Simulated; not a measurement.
# Si2CeNi2, r2SCAN: a self-consistent calculation at fixed positions

Program: an electronic-structure code (development build), plane waves with its own PAW datasets. The cell is a known structure type with other elements put in, then strained and with its atoms displaced. It was generated, and needn't be a real material.

## Input

Lengths are in Å, energies in eV and positions fractional. Keys for the starting density, mixing and convergence are left out.

```yaml
crystal:
  lattice:
    - [0.058798, 3.884751, -0.057183]
    - [3.844508, 0.058798, 0.007941]
    - [1.941848, 2.042387, -4.908748]
  atoms:
    - { symbol: Si, position: [0.38925, 0.336847, 0.284541] }
    - { symbol: Si, position: [0.625971, 0.640821, 0.752924] }
    - { symbol: Ce, position: [0.002656, 0.045706, 0.011292] }
    - { symbol: Ni, position: [0.730664, 0.252224, 0.497404] }
    - { symbol: Ni, position: [0.272752, 0.768284, 0.488953] }
kpoints:
  mp_grid: { grid: [5, 5, 4], shift: [0.0, 0.5, 0.0] }
magnetization:
  spin_polarized: true
scf:
  occupations: { method: gaussian, width: 0.2233 }
hamiltonian:
  pseudopotentials: { kind: paw }
  xc: r2scan
basis:
  ecutwfc: 500
```

## Result

- Free energy: -19561.5665 eV per cell, -3912.3133 eV per atom (its zero depends on the PAW datasets)
- Energy extrapolated to zero smearing: -19561.5099 eV per cell
- Valence electrons: 56
- k-points at the start of the run: 51
- Spin: collinear
- Total spin moment of the cell: about 0.2 μB

Electrons near each atom are the smooth valence density's integral over a sphere (radii in Å: Si 1.40, Ce 1.40, Ni 1.38). The spheres may overlap, only waves up to 11 Å⁻¹ are summed, and the values aren't ionic charges. The spin moments are the program's own, from other spheres that don't overlap.

| Atom | Electrons | Spin moment, μB |
|---|---|---|
| Si 1 | 4.31 | 0.00 |
| Si 2 | 3.77 | 0.00 |
| Ce 3 | 9.44 | 0.19 |
| Ni 4 | 18.32 | 0.00 |
| Ni 5 | 18.31 | 0.00 |

Long-wave Fourier components of the smooth valence density, as its integral over the cell times exp(-iG·r), in electrons:

| h k l | d, Å | Re | Im |
|---|---|---|---|
| 0 0 1 | 4.883 | -24.5 | -1.91 |
| 1 0 1 | 3.644 | 7.16 | -0.07 |
| 0 1 0 | 3.582 | 5.27 | -1.97 |
| 1 0 0 | 3.572 | -0.46 | 0.07 |
| 0 1 1 | 3.570 | 2.29 | -1.99 |
| 1 1 1 | 2.774 | -20.7 | -0.74 |
| 1 -1 0 | 2.691 | -20.8 | -0.66 |
| 1 0 2 | 2.531 | 2.14 | -0.95 |
| 0 1 -1 | 2.490 | 1.99 | -0.26 |
| 0 1 2 | 2.478 | 3.41 | -1.38 |
| 1 0 -1 | 2.459 | 7.54 | -0.01 |
| 0 0 2 | 2.441 | 25.9 | 1.97 |
| 1 1 2 | 2.430 | 26.5 | -0.92 |
| 1 1 0 | 2.394 | 26.0 | -2.55 |

This state isn't known to be the ground state. An open f shell has many self-consistent states, and a run often ends in a higher one.
